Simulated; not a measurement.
# Pt2Li4Rh4, PBE: a self-consistent calculation at fixed positions

Program: an electronic-structure code (development build), plane waves with its own PAW datasets. The cell is disordered. It was generated, and needn't be a real material.

## Input

Lengths are in Å, energies in eV and positions fractional. Keys for the starting density, mixing and convergence are left out.

```yaml
crystal:
  lattice:
    - [4.763049, 0.569939, -0.793151]
    - [-0.160479, 5.119337, -0.036544]
    - [-0.543248, -0.133675, 5.399462]
  atoms:
    - { symbol: Pt, position: [0.177103, 0.137263, 0.652143] }
    - { symbol: Pt, position: [0.272125, 0.924657, 0.257825] }
    - { symbol: Li, position: [0.947591, 0.519266, 0.788605] }
    - { symbol: Li, position: [0.837237, 0.636592, 0.158507] }
    - { symbol: Li, position: [0.669773, 0.383267, 0.417236] }
    - { symbol: Li, position: [0.812137, 0.089116, 0.075594] }
    - { symbol: Rh, position: [0.763062, 0.926853, 0.476579] }
    - { symbol: Rh, position: [0.534964, 0.799934, 0.791995] }
    - { symbol: Rh, position: [0.228236, 0.541734, 0.488288] }
    - { symbol: Rh, position: [0.427362, 0.410299, 0.985162] }
kpoints:
  mp_grid: { grid: [4, 4, 4], shift: [0.5, 0.5, 0.0] }
magnetization:
  spin_polarized: false
scf:
  occupations: { method: fermi_dirac }
  lower_state_search: "off"
hamiltonian:
  pseudopotentials: { kind: paw }
  xc: pbe
basis:
  ecutwfc: 420
```

## Result

- Free energy: -51470.9688 eV per cell, -5147.0969 eV per atom (its zero depends on the PAW datasets)
- Energy extrapolated to zero smearing: -51470.8172 eV per cell
- Valence electrons: 116
- k-points at the start of the run: 32
- Spin: not polarised

Electrons near each atom are the smooth valence density's integral over a sphere (radii in Å: Pt 1.40, Li 1.40, Rh 1.40). The spheres may overlap, only waves up to 11 Å⁻¹ are summed, and the values aren't ionic charges.

| Atom | Electrons |
|---|---|
| Pt 1 | 17.63 |
| Pt 2 | 17.22 |
| Li 3 | 3.58 |
| Li 4 | 3.89 |
| Li 5 | 3.49 |
| Li 6 | 3.56 |
| Rh 7 | 16.69 |
| Rh 8 | 16.78 |
| Rh 9 | 16.72 |
| Rh 10 | 16.48 |

Long-wave Fourier components of the smooth valence density, as its integral over the cell times exp(-iG·r), in electrons:

| h k l | d, Å | Re | Im |
|---|---|---|---|
| 0 0 1 | 5.237 | -17.9 | 7.27 |
| 0 1 0 | 5.102 | 10.5 | 10.7 |
| 1 0 0 | 4.675 | -15.4 | -23.2 |
| 1 0 -1 | 4.054 | -16.5 | 9.72 |
| 0 1 -1 | 3.665 | -15.9 | -2.15 |
| 0 1 1 | 3.644 | -8.16 | -9.18 |
| 1 1 0 | 3.599 | -4.00 | -0.12 |
| 1 -1 0 | 3.312 | 14.6 | 15.5 |
| 1 1 -1 | 3.300 | -1.07 | 7.39 |
| 1 0 1 | 3.107 | -16.9 | -1.58 |
| 1 -1 -1 | 3.062 | 19.3 | -26.2 |
| 1 1 1 | 2.717 | 14.5 | -17.7 |
| 0 0 2 | 2.619 | 6.59 | 2.04 |
| 1 -1 1 | 2.594 | -10.6 | -0.83 |

This state isn't known to be the ground state.
